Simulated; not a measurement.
# NNiLi, BLYP: a self-consistent calculation at fixed positions

Program: an electronic-structure code (development build), plane waves with its own PAW datasets. The cell is a crystal's, with a point defect. It was generated, and needn't be a real material.

## Input

Lengths are in Å, energies in eV and positions fractional. Keys for the starting density, mixing and convergence are left out.

```yaml
crystal:
  lattice:
    - [1.876031, 3.264568, -0.031287]
    - [-1.865605, 3.258549, -0.053541]
    - [0.020963, -0.046134, 3.518318]
  atoms:
    - { symbol: "N", position: [0.651316, 0.672597, 0.005369] }
    - { symbol: Ni, position: [0.663984, 0.661087, 0.498136] }
    - { symbol: Li, position: [0.000298, 0.988502, 0.486599] }
kpoints:
  mp_grid: { grid: [6, 6, 5], shift: [0.0, 0.0, 0.5] }
magnetization:
  spin_polarized: false
scf:
  occupations: { method: cold, width: 0.1176 }
  lower_state_search: "off"
hamiltonian:
  pseudopotentials: { kind: paw }
  xc: blyp
basis:
  ecutwfc: 420
```

## Result

- Free energy: -6438.0422 eV per cell, -2146.0141 eV per atom (its zero depends on the PAW datasets)
- Energy extrapolated to zero smearing: -6438.0430 eV per cell
- Valence electrons: 26
- k-points at the start of the run: 92
- Spin: not polarised

Electrons near each atom are the smooth valence density's integral over a sphere (radii in Å: N 1.02, Ni 1.38, Li 1.40). The spheres may overlap, only waves up to 11 Å⁻¹ are summed, and the values aren't ionic charges.

| Atom | Electrons |
|---|---|
| N 1 | 4.80 |
| Ni 2 | 18.51 |
| Li 3 | 3.09 |

Long-wave Fourier components of the smooth valence density, as its integral over the cell times exp(-iG·r), in electrons:

| h k l | d, Å | Re | Im |
|---|---|---|---|
| 0 0 1 | 3.517 | -12.8 | -0.47 |
| 1 1 0 | 3.261 | -6.11 | -15.6 |
| 1 0 0 | 3.250 | -7.41 | 14.9 |
| 0 1 0 | 3.240 | -7.22 | 15.2 |
| 1 1 -1 | 2.423 | 2.82 | 8.28 |
| 0 1 -1 | 2.411 | 3.25 | -7.96 |
| 1 0 -1 | 2.390 | 2.78 | -8.11 |
| 1 0 1 | 2.384 | 3.17 | -8.12 |
| 1 1 1 | 2.361 | 2.39 | 8.12 |
| 0 1 1 | 2.356 | 3.64 | -7.92 |
| 2 1 0 | 1.882 | 13.0 | 1.05 |
| 1 2 0 | 1.877 | 13.0 | 1.09 |
| 1 -1 0 | 1.871 | 13.0 | -0.04 |
| 0 0 2 | 1.759 | 12.2 | 0.37 |

This state isn't known to be the ground state.
